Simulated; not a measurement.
# Si2F12N4, PBE: a self-consistent calculation at fixed positions

Program: an electronic-structure code (development build), plane waves with its own PAW datasets. The cell is strained, with displaced atoms. It was generated, and needn't be a real material.

## Input

Lengths are in Å, energies in eV and positions fractional. Keys for the starting density, mixing and convergence are left out.

```yaml
crystal:
  lattice:
    - [5.630683, 0.01311, 0.031776]
    - [-2.777674, 4.912184, 4.770052]
    - [2.830302, -4.881519, 4.769759]
  atoms:
    - { symbol: Si, position: [0.9861, 0.006501, 0.012817] }
    - { symbol: Si, position: [0.965452, 0.474518, 0.52082] }
    - { symbol: F, position: [0.106294, 0.040411, 0.160888] }
    - { symbol: F, position: [0.127052, 0.544827, 0.667812] }
    - { symbol: F, position: [0.069678, 0.685201, 0.482258] }
    - { symbol: F, position: [0.132651, 0.225436, 0.959491] }
    - { symbol: F, position: [0.733036, 0.986372, 0.149616] }
    - { symbol: F, position: [0.718071, 0.538332, 0.661948] }
    - { symbol: F, position: [0.874284, 0.450573, 0.319889] }
    - { symbol: F, position: [0.863658, 0.97138, 0.856376] }
    - { symbol: F, position: [0.263931, 0.466836, 0.342354] }
    - { symbol: F, position: [0.303287, 0.008079, 0.853365] }
    - { symbol: F, position: [0.885814, 0.789253, 0.048636] }
    - { symbol: F, position: [0.844033, 0.263185, 0.517242] }
    - { symbol: "N", position: [0.328688, 0.968615, 0.290388] }
    - { symbol: "N", position: [0.29817, 0.454413, 0.791563] }
    - { symbol: "N", position: [0.682388, 0.57582, 0.201711] }
    - { symbol: "N", position: [0.7276, 0.057349, 0.700049] }
kpoints:
  mp_grid: { grid: [4, 3, 3], shift: [0.0, 0.5, 0.0] }
magnetization:
  spin_polarized: false
scf:
  occupations: { method: gaussian, width: 0.0132 }
  lower_state_search: "off"
hamiltonian:
  pseudopotentials: { kind: paw }
  xc: pbe
basis:
  ecutwfc: 420
```

## Result

- Free energy: -12471.0290 eV per cell, -692.8349 eV per atom (its zero depends on the PAW datasets)
- Energy extrapolated to zero smearing: -12471.0284 eV per cell
- Valence electrons: 112
- k-points at the start of the run: 19
- Spin: not polarised

Electrons near each atom are the smooth valence density's integral over a sphere (radii in Å: Si 1.40, F 0.96, N 1.02). The spheres may overlap, only waves up to 11 Å⁻¹ are summed, and the values aren't ionic charges.

| Atom | Electrons |
|---|---|
| Si 1 | 14.45 |
| Si 2 | 11.78 |
| F 3 | 6.93 |
| F 4 | 6.78 |
| F 5 | 6.91 |
| F 6 | 6.82 |
| F 7 | 7.02 |
| F 8 | 6.80 |
| F 9 | 6.71 |
| F 10 | 6.87 |
| F 11 | 6.73 |
| F 12 | 6.73 |
| F 13 | 6.86 |
| F 14 | 6.88 |
| N 15 | 3.92 |
| N 16 | 3.97 |
| N 17 | 3.95 |
| N 18 | 3.97 |

Long-wave Fourier components of the smooth valence density, as its integral over the cell times exp(-iG·r), in electrons:

| h k l | d, Å | Re | Im |
|---|---|---|---|
| 0 1 0 | 6.860 | 0.39 | -1.32 |
| 0 0 1 | 6.816 | 1.92 | -0.95 |
| 0 1 -1 | 4.903 | 30.1 | 1.91 |
| 1 0 0 | 4.893 | 30.8 | 3.86 |
| 1 -1 1 | 4.873 | 29.7 | -0.35 |
| 1 0 1 | 4.873 | 1.55 | -3.91 |
| 1 -1 0 | 4.825 | 3.36 | 2.28 |
| 0 1 1 | 4.770 | 34.8 | -0.36 |
| 1 1 0 | 3.469 | -4.95 | 3.14 |
| 1 -1 2 | 3.444 | -1.92 | -4.39 |
| 1 0 -1 | 3.440 | -1.74 | -0.10 |
| 1 -2 1 | 3.438 | 0.61 | -1.20 |
| 1 1 1 | 3.438 | -10.6 | -0.38 |
| 0 2 0 | 3.430 | 34.3 | -4.25 |

This state isn't known to be the ground state.
